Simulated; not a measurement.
# TlS2Cr, r2SCANh: a self-consistent calculation at fixed positions

Program: an electronic-structure code (development build), plane waves with its own PAW datasets. The cell is strained, with displaced atoms. It was generated, and needn't be a real material.

## Input

Lengths are in Å, energies in eV and positions fractional. Keys for the starting density, mixing and convergence are left out.

```yaml
crystal:
  lattice:
    - [3.643916, 0.000528, -0.005021]
    - [-1.821501, 3.167004, 0.005649]
    - [-1.832175, 1.062974, 7.547358]
  atoms:
    - { symbol: Tl, position: [0.208965, 0.869563, 0.443651] }
    - { symbol: S, position: [0.446058, 0.725806, 0.110788] }
    - { symbol: Cr, position: [0.029582, 0.005359, 0.038496], spin: 3.0 }
    - { symbol: S, position: [0.668712, 0.386607, 0.81779] }
kpoints:
  mp_grid: { grid: [4, 4, 1], shift: [0, 0, 0] }
magnetization:
  spin_polarized: true
scf:
  occupations: { method: fermi_dirac }
hamiltonian:
  pseudopotentials: { kind: paw }
  xc: r2scanh
basis:
  ecutwfc: 500
```

## Result

The hybrid ran on the mesh above. Its free energy and density were then corrected to a 6×6×3 mesh, by adding the change that an r2SCAN run showed between the two meshes.

- Free energy: -16651.5655 eV per cell, -4162.8914 eV per atom (its zero depends on the PAW datasets)
- Valence electrons: 39
- k-points at the start of the run: 10
- Spin: collinear
- Total spin moment of the cell: about 2.9 μB

Electrons near each atom are the smooth valence density's integral over a sphere (radii in Å: Tl 1.40, S 1.32, Cr 1.40). The spheres may overlap, only waves up to 11 Å⁻¹ are summed, and the values aren't ionic charges. The spin moments are the program's own, from other spheres that don't overlap.

| Atom | Electrons | Spin moment, μB |
|---|---|---|
| Tl 1 | 11.17 | 0.04 |
| S 2 | 5.84 | -0.09 |
| Cr 3 | 13.82 | 2.50 |
| S 4 | 5.17 | -0.28 |

Long-wave Fourier components of the smooth valence density, as the integral over the cell of the density times exp(-iG·r), in electrons:

| h k l | d, Å | Re | Im |
|---|---|---|---|
| 0 0 1 | 7.544 | 8.02 | -5.58 |
| 0 0 2 | 3.772 | 14.0 | -0.24 |
| 0 1 0 | 3.136 | 12.0 | 5.98 |
| 1 -1 -1 | 3.129 | 10.3 | 6.48 |
| 1 0 0 | 3.128 | 7.22 | -7.23 |
| 0 1 1 | 3.052 | 8.60 | -9.32 |
| 1 0 -1 | 3.044 | 10.3 | 7.32 |
| 1 -1 0 | 3.039 | 4.58 | -7.30 |
| 1 -1 -2 | 2.762 | -1.31 | 2.74 |
| 0 1 -1 | 2.761 | -0.77 | 1.47 |
| 1 0 1 | 2.756 | 0.12 | 2.17 |
| 0 1 2 | 2.597 | 11.4 | 1.98 |
| 1 0 -2 | 2.592 | 7.66 | -5.04 |
| 1 -1 1 | 2.586 | 11.5 | 3.05 |

This state isn't known to be the ground state. The atoms' spin moments are those before the correction to the finer mesh. A hybrid can settle in a wrong state on a partly filled d or f shell, so these values are doubtful.
